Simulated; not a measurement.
# Cd4Rh8O16, r2SCAN: a self-consistent calculation at fixed positions

Program: an electronic-structure code (development build), plane waves with its own PAW datasets. The cell is strained, with displaced atoms. It was generated, and needn't be a real material.

## Input

Lengths are in Å, energies in eV and positions fractional. Keys for the starting density, mixing and convergence are left out.

```yaml
crystal:
  lattice:
    - [-4.31705, 8.640031, 4.331056]
    - [4.32261, -0.006311, 4.349237]
    - [4.30698, 4.310321, 0.00932]
  atoms:
    - { symbol: Cd, position: [0.998489, 0.002277, 0.001612] }
    - { symbol: Cd, position: [0.495456, 0.491228, 0.001418] }
    - { symbol: Cd, position: [0.124744, 0.371028, 0.256113] }
    - { symbol: Cd, position: [0.621822, 0.87216, 0.251365] }
    - { symbol: Rh, position: [0.317564, 0.931104, 0.630763] }
    - { symbol: Rh, position: [0.816262, 0.428053, 0.630501] }
    - { symbol: Rh, position: [0.061183, 0.688741, 0.624315] }
    - { symbol: Rh, position: [0.563952, 0.181838, 0.628197] }
    - { symbol: Rh, position: [0.310673, 0.947301, 0.11632] }
    - { symbol: Rh, position: [0.812215, 0.437437, 0.134703] }
    - { symbol: Rh, position: [0.314046, 0.428827, 0.630208] }
    - { symbol: Rh, position: [0.812492, 0.936942, 0.624322] }
    - { symbol: O, position: [0.194854, 0.58947, 0.393568] }
    - { symbol: O, position: [0.695963, 0.080842, 0.391983] }
    - { symbol: O, position: [0.211613, 0.076203, 0.855391] }
    - { symbol: O, position: [0.716915, 0.571208, 0.844857] }
    - { symbol: O, position: [0.192278, 0.587219, 0.833431] }
    - { symbol: O, position: [0.692328, 0.082426, 0.831367] }
    - { symbol: O, position: [0.425596, 0.856588, 0.858072] }
    - { symbol: O, position: [0.928267, 0.358835, 0.852044] }
    - { symbol: O, position: [0.410358, 0.810184, 0.39753] }
    - { symbol: O, position: [0.911038, 0.300867, 0.396599] }
    - { symbol: O, position: [0.429253, 0.292933, 0.854747] }
    - { symbol: O, position: [0.93458, 0.797576, 0.851925] }
    - { symbol: O, position: [0.194516, 0.021997, 0.389229] }
    - { symbol: O, position: [0.69384, 0.528955, 0.384353] }
    - { symbol: O, position: [0.424493, 0.290263, 0.412772] }
    - { symbol: O, position: [0.932361, 0.787887, 0.417121] }
kpoints:
  mp_grid: { grid: [2, 4, 4], shift: [0.0, 0.0, 0.5] }
magnetization:
  spin_polarized: false
scf:
  occupations: { method: fermi_dirac }
  lower_state_search: "off"
hamiltonian:
  pseudopotentials: { kind: paw }
  xc: r2scan
basis:
  ecutwfc: 500
```

## Result

- Free energy: -93478.4862 eV per cell, -3338.5174 eV per atom (its zero depends on the PAW datasets)
- Energy extrapolated to zero smearing: -93478.4851 eV per cell
- Valence electrons: 312
- k-points at the start of the run: 16
- Spin: not polarised

Electrons near each atom are the smooth valence density's integral over a sphere (radii in Å: Cd 1.40, Rh 1.40, O 0.95). The spheres may overlap, only waves up to 11 Å⁻¹ are summed, and the values aren't ionic charges.

| Atom | Electrons |
|---|---|
| Cd 1 | 18.98 |
| Cd 2 | 18.96 |
| Cd 3 | 18.96 |
| Cd 4 | 19.00 |
| Rh 5 | 16.90 |
| Rh 6 | 16.86 |
| Rh 7 | 16.83 |
| Rh 8 | 16.68 |
| Rh 9 | 16.78 |
| Rh 10 | 16.68 |
| Rh 11 | 16.76 |
| Rh 12 | 16.75 |
| O 13 | 5.74 |
| O 14 | 5.75 |
| O 15 | 5.78 |
| O 16 | 5.74 |
| O 17 | 5.73 |
| O 18 | 5.76 |
| O 19 | 5.79 |
| O 20 | 5.78 |
| O 21 | 5.76 |
| O 22 | 5.79 |
| O 23 | 5.79 |
| O 24 | 5.75 |
| O 25 | 5.75 |
| O 26 | 5.75 |
| O 27 | 5.75 |
| O 28 | 5.75 |

Long-wave Fourier components of the smooth valence density, as its integral over the cell times exp(-iG·r), in electrons:

| h k l | d, Å | Re | Im |
|---|---|---|---|
| 1 0 0 | 9.980 | 0.24 | -0.81 |
| 0 1 0 | 5.236 | 1.89 | -2.35 |
| 0 1 1 | 5.207 | 0.51 | -0.42 |
| 1 0 1 | 5.202 | -0.49 | -2.16 |
| 1 -1 0 | 5.004 | -14.8 | -14.9 |
| 1 1 1 | 4.994 | -14.5 | -13.2 |
| 2 0 0 | 4.990 | -13.6 | 17.4 |
| 0 0 1 | 4.980 | -15.4 | 16.1 |
| 1 1 0 | 4.340 | -1.49 | 0.52 |
| 2 0 1 | 4.317 | -3.13 | 0.82 |
| 1 -1 -1 | 4.313 | 1.57 | 0.27 |
| 2 1 1 | 3.972 | -0.78 | -3.22 |
| 2 -1 0 | 3.969 | -1.51 | -1.88 |
| 1 0 -1 | 3.960 | -1.60 | -1.32 |

This state isn't known to be the ground state.
